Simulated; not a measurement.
# PbDyAu, PBE +U: a self-consistent calculation at fixed positions

Program: an electronic-structure code (development build), plane waves with its own PAW datasets. The cell is strained, with displaced atoms. It was generated, and needn't be a real material.

## Input

Lengths are in Å, energies in eV and positions fractional. Keys for the starting density, mixing and convergence are left out.

```yaml
crystal:
  lattice:
    - [-0.003696, 3.305677, 3.35528]
    - [3.311172, 0.02377, 3.327814]
    - [3.303622, 3.270662, 0.031319]
  atoms:
    - { symbol: Pb, position: [0.016291, 0.997562, 0.008777] }
    - { symbol: Dy, position: [0.461796, 0.508979, 0.575388], spin: 5.0 }
    - { symbol: Au, position: [0.230093, 0.249558, 0.259262] }
kpoints:
  mp_grid: { grid: [5, 5, 5], shift: [0.0, 0.0, 0.5] }
magnetization:
  spin_polarized: true
  magnetic_field: 33.65
scf:
  occupations: { method: gaussian, width: 0.1994 }
hamiltonian:
  pseudopotentials: { kind: paw }
  xc: pbe
  hubbard:
    projectors: all-electron-ortho-atomic
    sites: [{ species: Dy, l: f, u_eff: 4.91 }]
basis:
  ecutwfc: 420
```

## Result

- Free energy: -35661.7523 eV per cell, -11887.2508 eV per atom (its zero depends on the PAW datasets)
- Energy extrapolated to zero smearing: -35661.7496 eV per cell
- Valence electrons: 53
- k-points at the start of the run: 63
- Spin: collinear
- Total spin moment of the cell: about 5.0 μB

Electrons near each atom are the smooth valence density's integral over a sphere (radii in Å: Pb 1.40, Dy 1.40, Au 1.40). The spheres may overlap, only waves up to 11 Å⁻¹ are summed, and the values aren't ionic charges. The spin moments are the program's own, from other spheres that don't overlap.

| Atom | Electrons | Spin moment, μB |
|---|---|---|
| Pb 1 | 12.25 | -0.02 |
| Dy 2 | 17.88 | 4.98 |
| Au 3 | 18.14 | -0.02 |

Eigenvalues of the Hubbard occupation matrices (spin up; spin down):

- Dy 2 4f: 1.00 1.00 1.00 1.00 1.00 1.00 1.00; 0.01 0.01 0.01 0.01 0.02 1.00 1.00

Long-wave Fourier components of the smooth valence density, as the integral over the cell of the density times exp(-iG·r), in electrons:

| h k l | d, Å | Re | Im |
|---|---|---|---|
| 1 0 0 | 3.840 | -3.11 | -18.3 |
| 1 1 1 | 3.834 | -5.69 | 16.8 |
| 0 1 0 | 3.798 | -5.14 | -13.0 |
| 0 0 1 | 3.786 | -4.38 | -7.80 |
| 1 1 0 | 3.325 | 8.80 | 0.12 |
| 0 1 1 | 3.309 | 7.08 | -6.39 |
| 1 0 1 | 3.276 | 8.41 | -5.19 |
| 2 1 1 | 2.355 | 24.3 | -0.10 |
| 1 2 1 | 2.347 | 23.9 | -3.48 |
| 1 0 -1 | 2.344 | 21.8 | 7.96 |
| 1 -1 0 | 2.332 | 23.8 | 3.38 |
| 1 1 2 | 2.324 | 21.3 | -7.86 |
| 0 1 -1 | 2.313 | 23.2 | 4.93 |
| 2 2 1 | 2.012 | -2.99 | -6.90 |

This state isn't known to be the ground state. An open f shell has many self-consistent states, and a run often ends in a higher one.
